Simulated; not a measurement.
# LiBa2OsO6, a composed functional: a self-consistent calculation at fixed positions

Program: an electronic-structure code (development build), plane waves with its own PAW datasets. The cell is strained, with displaced atoms. It was generated, and needn't be a real material.

## Input

Lengths are in Å, energies in eV and positions fractional. Keys for the starting density, mixing and convergence are left out.

```yaml
crystal:
  lattice:
    - [0.079215, 4.06421, 4.15562]
    - [3.924161, 0.126794, 4.108041]
    - [3.964745, 4.057214, 0.086211]
  atoms:
    - { symbol: Li, position: [0.491798, 0.479447, 0.516041] }
    - { symbol: Ba, position: [0.265363, 0.264234, 0.233876] }
    - { symbol: Ba, position: [0.778111, 0.735726, 0.739768] }
    - { symbol: Os, position: [0.988482, 0.989282, 0.040026] }
    - { symbol: O, position: [0.789505, 0.239456, 0.23927] }
    - { symbol: O, position: [0.248864, 0.78504, 0.20305] }
    - { symbol: O, position: [0.245207, 0.776598, 0.745487] }
    - { symbol: O, position: [0.735139, 0.271705, 0.756022] }
    - { symbol: O, position: [0.270861, 0.211007, 0.745446] }
    - { symbol: O, position: [0.782517, 0.783244, 0.208572] }
kpoints:
  mp_grid: { grid: [4, 4, 4], shift: [0.0, 0.0, 0.0] }
magnetization:
  spin_polarized: false
scf:
  occupations: { method: fermi_dirac }
  lower_state_search: "off"
hamiltonian:
  pseudopotentials: { kind: paw }
  xc: { exchange: pbe, correlation: lda }
basis:
  ecutwfc: 420
```

## Result

- Free energy: -27162.8080 eV per cell, -2716.2808 eV per atom (its zero depends on the PAW datasets)
- Energy extrapolated to zero smearing: -27162.7199 eV per cell
- Valence electrons: 75
- k-points at the start of the run: 36
- Spin: not polarised

Electrons near each atom are the smooth valence density's integral over a sphere (radii in Å: Li 1.40, Ba 1.40, Os 1.40, O 0.95). The spheres may overlap, only waves up to 11 Å⁻¹ are summed, and the values aren't ionic charges.

| Atom | Electrons |
|---|---|
| Li 1 | 3.44 |
| Ba 2 | 7.46 |
| Ba 3 | 7.45 |
| Os 4 | 16.65 |
| O 5 | 5.83 |
| O 6 | 5.89 |
| O 7 | 5.69 |
| O 8 | 5.66 |
| O 9 | 5.70 |
| O 10 | 5.89 |

Long-wave Fourier components of the smooth valence density, as its integral over the cell times exp(-iG·r), in electrons:

| h k l | d, Å | Re | Im |
|---|---|---|---|
| 1 1 1 | 4.725 | 12.6 | -1.47 |
| 1 0 0 | 4.599 | 11.5 | 0.31 |
| 0 0 1 | 4.595 | 12.6 | -1.89 |
| 0 1 0 | 4.530 | 12.6 | 0.21 |
| 1 1 0 | 4.087 | 13.3 | 1.93 |
| 1 0 1 | 3.994 | 13.0 | -4.22 |
| 0 1 1 | 3.903 | 12.7 | -1.61 |
| 2 1 1 | 2.905 | 7.86 | -2.20 |
| 1 2 1 | 2.835 | 8.14 | -0.58 |
| 1 1 2 | 2.835 | 7.32 | -2.16 |
| 0 1 -1 | 2.811 | 7.94 | 5.27 |
| 1 0 -1 | 2.810 | 7.35 | 4.93 |
| 1 -1 0 | 2.751 | 7.19 | -3.92 |
| 2 2 1 | 2.485 | 1.87 | 0.45 |

This state isn't known to be the ground state.
